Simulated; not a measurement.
# C4NSiOH9, PBE: a self-consistent calculation at fixed positions

Program: an electronic-structure code (development build), plane waves with its own PAW datasets. The system is an isolated atom, molecule or cluster in a periodic box.

## Input

Lengths are in Å, energies in eV and positions fractional. Keys for the starting density, mixing and convergence are left out.

```yaml
crystal:
  lattice:
    - [15.669093, 0.0, 0.0]
    - [0.0, 13.510517, 0.0]
    - [0.0, 0.0, 12.88349]
  atoms:
    - { symbol: C, position: [0.347870889, 0.393568555, 0.529487206] }
    - { symbol: C, position: [0.347673556, 0.490443892, 0.588357743] }
    - { symbol: "N", position: [0.438989427, 0.505885616, 0.624262021] }
    - { symbol: Si, position: [0.510798739, 0.54622136, 0.542105975] }
    - { symbol: C, position: [0.577149733, 0.585284731, 0.470962299] }
    - { symbol: O, position: [0.562139846, 0.594064251, 0.355307761] }
    - { symbol: C, position: [0.674887611, 0.605838068, 0.504589612] }
    - { symbol: H, position: [0.377421031, 0.333253076, 0.57172796] }
    - { symbol: H, position: [0.376713619, 0.400226786, 0.451728076] }
    - { symbol: H, position: [0.287344093, 0.370042748, 0.516931644] }
    - { symbol: H, position: [0.310065536, 0.490593872, 0.650527806] }
    - { symbol: H, position: [0.334789725, 0.548544657, 0.535336915] }
    - { symbol: H, position: [0.534860896, 0.65992792, 0.349472194] }
    - { symbol: H, position: [0.69721261, 0.542230759, 0.545034437] }
    - { symbol: H, position: [0.675909916, 0.666746924, 0.560823175] }
    - { symbol: H, position: [0.712655907, 0.626188473, 0.441968621] }
kpoints:
  mp_grid: { grid: [1, 1, 1], shift: [0.0, 0.0, 0.0] }
magnetization:
  spin_polarized: false
scf:
  occupations: { method: fixed }
  lower_state_search: "off"
hamiltonian:
  pseudopotentials: { kind: paw }
  xc: pbe
basis:
  ecutwfc: 420
```

## Result

- Free energy: -2728.0736 eV per cell, -170.5046 eV per atom (its zero depends on the PAW datasets)
- Valence electrons: 40
- k-points at the start of the run: 1
- Spin: not polarised

Electrons near each atom are the smooth valence density's integral over a sphere (radii in Å: C 1.06, N 1.02, Si 1.40, O 0.95, H 0.66). The spheres may overlap, only waves up to 11 Å⁻¹ are summed, and the values aren't ionic charges.

| Atom | Electrons |
|---|---|
| C 1 | 4.74 |
| C 2 | 4.76 |
| N 3 | 5.05 |
| Si 4 | 4.92 |
| C 5 | 4.46 |
| O 6 | 5.81 |
| C 7 | 4.59 |
| H 8 | 0.88 |
| H 9 | 0.86 |
| H 10 | 0.98 |
| H 11 | 1.01 |
| H 12 | 0.93 |
| H 13 | 1.00 |
| H 14 | 0.91 |
| H 15 | 0.87 |
| H 16 | 0.93 |

Long-wave Fourier components of the smooth valence density, as its integral over the cell times exp(-iG·r), in electrons:

| h k l | d, Å | Re | Im |
|---|---|---|---|
| 1 0 0 | 15.669 | -28.1 | -1.53 |
| 0 1 0 | 13.511 | -33.3 | 6.91 |
| 0 0 1 | 12.883 | -33.0 | 2.72 |
| 1 1 0 | 10.232 | 14.1 | -3.56 |
| 1 -1 0 | 10.232 | 33.3 | 7.96 |
| 1 0 1 | 9.951 | 29.1 | 0.26 |
| 1 0 -1 | 9.951 | 16.0 | 1.92 |
| 0 1 1 | 9.324 | 31.0 | -8.38 |
| 0 1 -1 | 9.324 | 23.6 | -1.86 |
| 1 1 1 | 8.013 | -19.3 | 4.58 |
| 1 1 -1 | 8.013 | -1.37 | 0.50 |
| 1 -1 1 | 8.013 | -30.2 | -4.74 |
| 1 -1 -1 | 8.013 | -24.9 | -6.70 |
| 2 0 0 | 7.835 | 5.07 | 1.36 |

This state isn't known to be the ground state.
